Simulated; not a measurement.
# La2Se4V2O2, PBE +U: a self-consistent calculation at fixed positions

Program: an electronic-structure code (development build), plane waves with its own PAW datasets. The cell is strained, with displaced atoms. It was generated, and needn't be a real material.

## Input

Lengths are in Å, energies in eV and positions fractional. Keys for the starting density, mixing and convergence are left out.

```yaml
crystal:
  lattice:
    - [-0.007828, 3.888454, 0.005192]
    - [5.914389, -1.956024, 0.010182]
    - [0.010084, -0.01133, -8.340802]
  atoms:
    - { symbol: La, position: [0.233535, 0.453823, 0.800027], spin: 0.0 }
    - { symbol: La, position: [0.757268, 0.531347, 0.187634], spin: 0.0 }
    - { symbol: Se, position: [0.961559, 0.896437, 0.79921], spin: 0.0 }
    - { symbol: Se, position: [0.016018, 0.106939, 0.212926], spin: 0.0 }
    - { symbol: Se, position: [0.617521, 0.265089, 0.546766], spin: 0.0 }
    - { symbol: Se, position: [0.349886, 0.722333, 0.459507], spin: 0.0 }
    - { symbol: V, position: [0.504925, 0.992145, 0.006056], spin: 2.0 }
    - { symbol: V, position: [0.021093, 0.993237, 0.50693], spin: 2.0 }
    - { symbol: O, position: [0.68516, 0.332175, 0.938466], spin: 0.0 }
    - { symbol: O, position: [0.330884, 0.674959, 0.061309], spin: 0.0 }
kpoints:
  mp_grid: { grid: [5, 3, 2], shift: [0.5, 0.5, 0.5] }
magnetization:
  spin_polarized: true
scf:
  occupations: { method: gaussian, width: 0.178 }
hamiltonian:
  pseudopotentials: { kind: paw }
  xc: pbe
  hubbard:
    projectors: all-electron-ortho-atomic
    sites: [{ species: V, l: d, u_eff: 3.06 }]
    double_counting: amf
basis:
  ecutwfc: 420
```

## Result

- Free energy: -41351.8849 eV per cell, -4135.1885 eV per atom (its zero depends on the PAW datasets)
- Energy extrapolated to zero smearing: -41351.8849 eV per cell
- Valence electrons: 124
- k-points at the start of the run: 15
- Spin: collinear, with every site's spin moment under 0.01 μB

Electrons near each atom are the smooth valence density's integral over a sphere (radii in Å: La 1.40, Se 1.40, V 1.40, O 0.95). The spheres may overlap, only waves up to 11 Å⁻¹ are summed, and the values aren't ionic charges.

| Atom | Electrons |
|---|---|
| La 1 | 8.23 |
| La 2 | 8.25 |
| Se 3 | 15.17 |
| Se 4 | 15.16 |
| Se 5 | 15.17 |
| Se 6 | 15.15 |
| V 7 | 12.23 |
| V 8 | 12.19 |
| O 9 | 5.71 |
| O 10 | 5.73 |

Long-wave Fourier components of the smooth valence density, as its integral over the cell times exp(-iG·r), in electrons:

| h k l | d, Å | Re | Im |
|---|---|---|---|
| 0 0 1 | 8.341 | -3.85 | 0.60 |
| 0 1 0 | 5.910 | 20.3 | 0.02 |
| 0 1 -1 | 4.825 | 1.71 | 0.51 |
| 0 1 1 | 4.820 | -2.24 | 0.74 |
| 0 0 2 | 4.170 | 18.0 | -1.53 |
| 1 -1 0 | 3.698 | 1.54 | -0.04 |
| 1 0 0 | 3.689 | 4.11 | -0.69 |
| 0 1 -2 | 3.409 | 15.4 | 2.55 |
| 0 1 2 | 3.406 | -9.02 | 2.42 |
| 1 -1 -1 | 3.384 | -11.7 | 1.47 |
| 1 -1 1 | 3.378 | 7.52 | 4.46 |
| 1 0 -1 | 3.378 | 2.40 | 4.41 |
| 1 0 1 | 3.370 | -3.04 | 4.12 |
| 0 2 0 | 2.955 | 2.96 | 0.64 |

This state isn't known to be the ground state.
